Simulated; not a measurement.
# Cu2Au2S4Rb2, PBE: a self-consistent calculation at fixed positions

Program: an electronic-structure code (development build), plane waves with its own PAW datasets. The cell is a slab in vacuum. It was generated, and needn't be a real material.

## Input

Lengths are in Å, energies in eV and positions fractional. Keys for the starting density, mixing and convergence are left out.

```yaml
crystal:
  lattice:
    - [5.651458, 0.0, 0.0]
    - [0.028542, 6.347442, 0.0]
    - [0.0, 0.0, 18.134869]
  atoms:
    - { symbol: Cu, position: [0.470437, 0.046533, 0.227352] }
    - { symbol: Cu, position: [0.4889, 0.558312, 0.231592] }
    - { symbol: Au, position: [0.998178, 0.789446, 0.235672] }
    - { symbol: Au, position: [0.997167, 0.290487, 0.224037] }
    - { symbol: S, position: [0.652546, 0.803546, 0.161058] }
    - { symbol: S, position: [0.662507, 0.266359, 0.308058] }
    - { symbol: S, position: [0.283258, 0.790558, 0.309425] }
    - { symbol: S, position: [0.272384, 0.293219, 0.144928] }
    - { symbol: Rb, position: [0.769319, 0.329119, 0.060454] }
    - { symbol: Rb, position: [0.229061, 0.796913, 0.051991] }
kpoints:
  mp_grid: { grid: [3, 3, 1], shift: [0.5, 0.5, 0.0] }
magnetization:
  spin_polarized: false
scf:
  occupations: { method: fermi_dirac }
  lower_state_search: "off"
hamiltonian:
  pseudopotentials: { kind: paw }
  xc: pbe
basis:
  ecutwfc: 420
```

## Result

- Free energy: -49693.6787 eV per cell, -4969.3679 eV per atom (its zero depends on the PAW datasets)
- Energy extrapolated to zero smearing: -49693.5496 eV per cell
- Valence electrons: 118
- k-points at the start of the run: 5
- Spin: not polarised

Electrons near each atom are the smooth valence density's integral over a sphere (radii in Å: Cu 1.40, Au 1.40, S 1.32, Rb 1.40). The spheres may overlap, only waves up to 11 Å⁻¹ are summed, and the values aren't ionic charges.

| Atom | Electrons |
|---|---|
| Cu 1 | 18.65 |
| Cu 2 | 18.50 |
| Au 3 | 18.09 |
| Au 4 | 18.04 |
| S 5 | 5.50 |
| S 6 | 5.22 |
| S 7 | 5.54 |
| S 8 | 5.62 |
| Rb 9 | 7.47 |
| Rb 10 | 7.46 |

Long-wave Fourier components of the smooth valence density, as its integral over the cell times exp(-iG·r), in electrons:

| h k l | d, Å | Re | Im |
|---|---|---|---|
| 0 0 1 | 18.135 | 28.2 | -101 |
| 0 0 2 | 9.067 | -69.9 | -31.8 |
| 0 1 0 | 6.347 | 0.01 | 1.49 |
| 0 0 3 | 6.045 | -19.6 | 52.4 |
| 0 1 1 | 5.991 | 0.05 | -1.68 |
| 0 1 -1 | 5.991 | -2.51 | -0.29 |
| 1 0 0 | 5.651 | -6.96 | -5.37 |
| 1 0 1 | 5.396 | -3.86 | 6.02 |
| 1 0 -1 | 5.396 | 5.10 | -8.57 |
| 0 1 2 | 5.200 | -4.50 | -0.73 |
| 0 1 -2 | 5.200 | 0.84 | -2.65 |
| 1 0 2 | 4.796 | 5.99 | 3.55 |
| 1 0 -2 | 4.796 | 8.27 | 2.60 |
| 0 0 4 | 4.534 | 51.2 | 15.9 |

This state isn't known to be the ground state.
